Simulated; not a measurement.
# Al2LiPd, PBE: a self-consistent calculation at fixed positions

Program: an electronic-structure code (development build), plane waves with its own PAW datasets. The cell is strained, with displaced atoms. It was generated, and needn't be a real material.

## Input

Lengths are in Å, energies in eV and positions fractional. Keys for the starting density, mixing and convergence are left out.

```yaml
crystal:
  lattice:
    - [-0.026933, 3.059896, 3.104299]
    - [3.06244, 0.027492, 3.049874]
    - [3.089819, 3.03285, 0.000113]
  atoms:
    - { symbol: Al, position: [0.256629, 0.263103, 0.225855] }
    - { symbol: Al, position: [0.755827, 0.749959, 0.757502] }
    - { symbol: Li, position: [0.001459, 0.036713, 0.980087] }
    - { symbol: Pd, position: [0.507798, 0.473456, 0.502632] }
kpoints:
  mp_grid: { grid: [5, 5, 5], shift: [0.0, 0.5, 0.0] }
magnetization:
  spin_polarized: false
scf:
  occupations: { method: fermi_dirac }
  lower_state_search: "off"
hamiltonian:
  pseudopotentials: { kind: paw }
  xc: pbe
basis:
  ecutwfc: 420
```

## Result

- Free energy: -8254.9791 eV per cell, -2063.7448 eV per atom (its zero depends on the PAW datasets)
- Energy extrapolated to zero smearing: -8254.9649 eV per cell
- Valence electrons: 27
- k-points at the start of the run: 63
- Spin: not polarised

Electrons near each atom are the smooth valence density's integral over a sphere (radii in Å: Al 1.40, Li 1.40, Pd 1.40). The spheres may overlap, only waves up to 11 Å⁻¹ are summed, and the values aren't ionic charges.

| Atom | Electrons |
|---|---|
| Al 1 | 2.16 |
| Al 2 | 2.16 |
| Li 3 | 3.11 |
| Pd 4 | 17.51 |

Long-wave Fourier components of the smooth valence density, as its integral over the cell times exp(-iG·r), in electrons:

| h k l | d, Å | Re | Im |
|---|---|---|---|
| 1 0 0 | 3.582 | -11.1 | 0.63 |
| 1 1 1 | 3.541 | -11.1 | -1.58 |
| 0 0 1 | 3.540 | -10.8 | 0.50 |
| 0 1 0 | 3.498 | -10.9 | -2.66 |
| 0 1 1 | 3.089 | 12.6 | 1.57 |
| 1 1 0 | 3.076 | 12.5 | 1.04 |
| 1 0 1 | 3.032 | 12.6 | -0.57 |
| 1 0 -1 | 2.199 | 9.76 | -0.47 |
| 2 1 1 | 2.179 | 9.63 | 0.24 |
| 1 1 2 | 2.164 | 9.52 | 0.70 |
| 1 -1 0 | 2.164 | 9.31 | -1.41 |
| 1 2 1 | 2.161 | 9.15 | 1.64 |
| 0 1 -1 | 2.140 | 9.14 | 0.94 |
| 2 1 0 | 1.871 | -5.17 | -0.83 |

This state isn't known to be the ground state.
